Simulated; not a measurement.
# YbBi5Co, a composed functional: a self-consistent calculation at fixed positions

Program: an electronic-structure code (development build), plane waves with its own PAW datasets. The cell is a known structure type with other elements put in, then strained and with its atoms displaced. It was generated, and needn't be a real material.

## Input

Lengths are in Å, energies in eV and positions fractional. Keys for the starting density, mixing and convergence are left out.

```yaml
crystal:
  lattice:
    - [5.06914, 0.119349, -0.169287]
    - [0.119349, 4.805148, -0.006275]
    - [-0.276005, -0.010231, 7.984058]
  atoms:
    - { symbol: Yb, position: [0.036992, 0.973349, 0.016361] }
    - { symbol: Bi, position: [0.504488, 0.550272, 0.013907] }
    - { symbol: Bi, position: [0.5251, 0.054249, 0.303888] }
    - { symbol: Bi, position: [0.947988, 0.459887, 0.308133] }
    - { symbol: Bi, position: [0.497005, 0.969555, 0.729714] }
    - { symbol: Bi, position: [0.999198, 0.500861, 0.715677] }
    - { symbol: Co, position: [0.982376, 0.012237, 0.494053] }
kpoints:
  mp_grid: { grid: [4, 4, 3], shift: [0.0, 0.5, 0.0] }
magnetization:
  spin_polarized: false
scf:
  occupations: { method: fermi_dirac, width: 0.0149 }
  lower_state_search: "off"
hamiltonian:
  pseudopotentials: { kind: paw }
  xc:
    exchange: { pbe: { weight: 1.0, kappa: 0.539, mu: 0.1087 } }
    correlation: lda
basis:
  ecutwfc: 420
```

## Result

- Free energy: -80290.8961 eV per cell, -11470.1280 eV per atom (its zero depends on the PAW datasets)
- Energy extrapolated to zero smearing: -80290.8940 eV per cell
- Valence electrons: 116
- k-points at the start of the run: 24
- Spin: not polarised

Electrons near each atom are the smooth valence density's integral over a sphere (radii in Å: Yb 1.40, Bi 1.40, Co 1.39). The spheres may overlap, only waves up to 11 Å⁻¹ are summed, and the values aren't ionic charges.

| Atom | Electrons |
|---|---|
| Yb 1 | 22.09 |
| Bi 2 | 12.94 |
| Bi 3 | 12.91 |
| Bi 4 | 12.95 |
| Bi 5 | 12.86 |
| Bi 6 | 12.84 |
| Co 7 | 16.40 |

Long-wave Fourier components of the smooth valence density, as its integral over the cell times exp(-iG·r), in electrons:

| h k l | d, Å | Re | Im |
|---|---|---|---|
| 0 0 1 | 7.970 | 5.58 | -2.84 |
| 1 0 0 | 5.056 | 22.9 | 2.68 |
| 0 1 0 | 4.801 | 23.5 | 1.35 |
| 1 0 -1 | 4.407 | -12.1 | -6.39 |
| 1 0 1 | 4.144 | -2.76 | -8.67 |
| 0 1 -1 | 4.113 | 2.94 | 10.8 |
| 0 1 1 | 4.112 | -11.3 | 7.85 |
| 0 0 2 | 3.985 | 8.20 | 1.79 |
| 1 1 0 | 3.568 | 6.03 | -6.44 |
| 1 -1 0 | 3.400 | 2.45 | -2.66 |
| 1 1 -1 | 3.317 | 19.4 | 1.98 |
| 1 0 -2 | 3.238 | 25.5 | -2.95 |
| 1 1 1 | 3.200 | 20.5 | -9.59 |
| 1 -1 -1 | 3.180 | 23.1 | -2.56 |

This state isn't known to be the ground state.
